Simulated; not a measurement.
# Au4Sn2Se6, a composed functional: a self-consistent calculation at fixed positions

Program: an electronic-structure code (development build), plane waves with its own PAW datasets. The cell is a known structure type with other elements put in, at an estimated volume. It was generated, and needn't be a real material.

## Input

Lengths are in Å, energies in eV and positions fractional. Keys for the starting density, mixing and convergence are left out.

```yaml
crystal:
  lattice:
    - [7.229557, 0.0, 0.0]
    - [3.614779, -6.333538, 0.0]
    - [2.29548, 0.0, -6.855687]
  atoms:
    - { symbol: Au, position: [0.91333, 0.17314, 0.50006] }
    - { symbol: Au, position: [0.08647, 0.82686, 6.0e-05] }
    - { symbol: Au, position: [0.26812, 0.49354, 0.49537] }
    - { symbol: Au, position: [0.76166, 0.50646, 0.99537] }
    - { symbol: Sn, position: [0.61403, 0.82826, 0.47698] }
    - { symbol: Sn, position: [0.44229, 0.17174, 0.97698] }
    - { symbol: Se, position: [0.3054, 0.1622, 0.35999] }
    - { symbol: Se, position: [0.4676, 0.8378, 0.85999] }
    - { symbol: Se, position: [0.63438, 0.50884, 0.36828] }
    - { symbol: Se, position: [0.14322, 0.49116, 0.86828] }
    - { symbol: Se, position: [0.9764, 0.8315, 0.37532] }
    - { symbol: Se, position: [0.8079, 0.1685, 0.87532] }
kpoints:
  mp_grid: { grid: [3, 3, 3], shift: [0.0, 0.5, 0.0] }
magnetization:
  spin_polarized: false
scf:
  occupations: { method: fermi_dirac, width: 0.0522 }
  lower_state_search: "off"
hamiltonian:
  pseudopotentials: { kind: paw }
  xc: { exchange: rpbe, correlation: lyp }
basis:
  ecutwfc: 420
```

## Result

- Free energy: -97505.1757 eV per cell, -8125.4313 eV per atom (its zero depends on the PAW datasets)
- Energy extrapolated to zero smearing: -97505.1676 eV per cell
- Valence electrons: 200
- k-points at the start of the run: 10
- Spin: not polarised

Electrons near each atom are the smooth valence density's integral over a sphere (radii in Å: Au 1.40, Sn 1.40, Se 1.40). The spheres may overlap, only waves up to 11 Å⁻¹ are summed, and the values aren't ionic charges.

| Atom | Electrons |
|---|---|
| Au 1 | 17.92 |
| Au 2 | 17.92 |
| Au 3 | 17.93 |
| Au 4 | 17.93 |
| Sn 5 | 12.36 |
| Sn 6 | 12.36 |
| Se 7 | 15.13 |
| Se 8 | 15.13 |
| Se 9 | 15.22 |
| Se 10 | 15.22 |
| Se 11 | 15.21 |
| Se 12 | 15.21 |

Long-wave Fourier components of the smooth valence density, as its integral over the cell times exp(-iG·r), in electrons:

| h k l | d, Å | Re | Im |
|---|---|---|---|
| 0 1 0 | 6.333 | -6.37 | 0.00 |
| 1 0 0 | 6.029 | 7.78 | 2.31 |
| 1 1 0 | 6.029 | 7.78 | 2.31 |
| 1 0 1 | 5.324 | 1.99 | 3.86 |
| 1 1 1 | 5.324 | -1.99 | -3.86 |
| 0 1 1 | 4.652 | 2.71 | 6.76 |
| 0 1 -1 | 4.652 | -2.71 | 6.76 |
| 1 0 -1 | 4.006 | 0.43 | 3.76 |
| 1 1 -1 | 4.006 | -0.43 | -3.76 |
| 1 2 0 | 3.595 | 1.32 | 0.08 |
| 1 -1 0 | 3.595 | 1.32 | 0.08 |
| 0 0 2 | 3.428 | 63.0 | 76.7 |
| 2 1 0 | 3.428 | 81.0 | 58.4 |
| 1 2 1 | 3.427 | 72.5 | 66.8 |

This state isn't known to be the ground state.
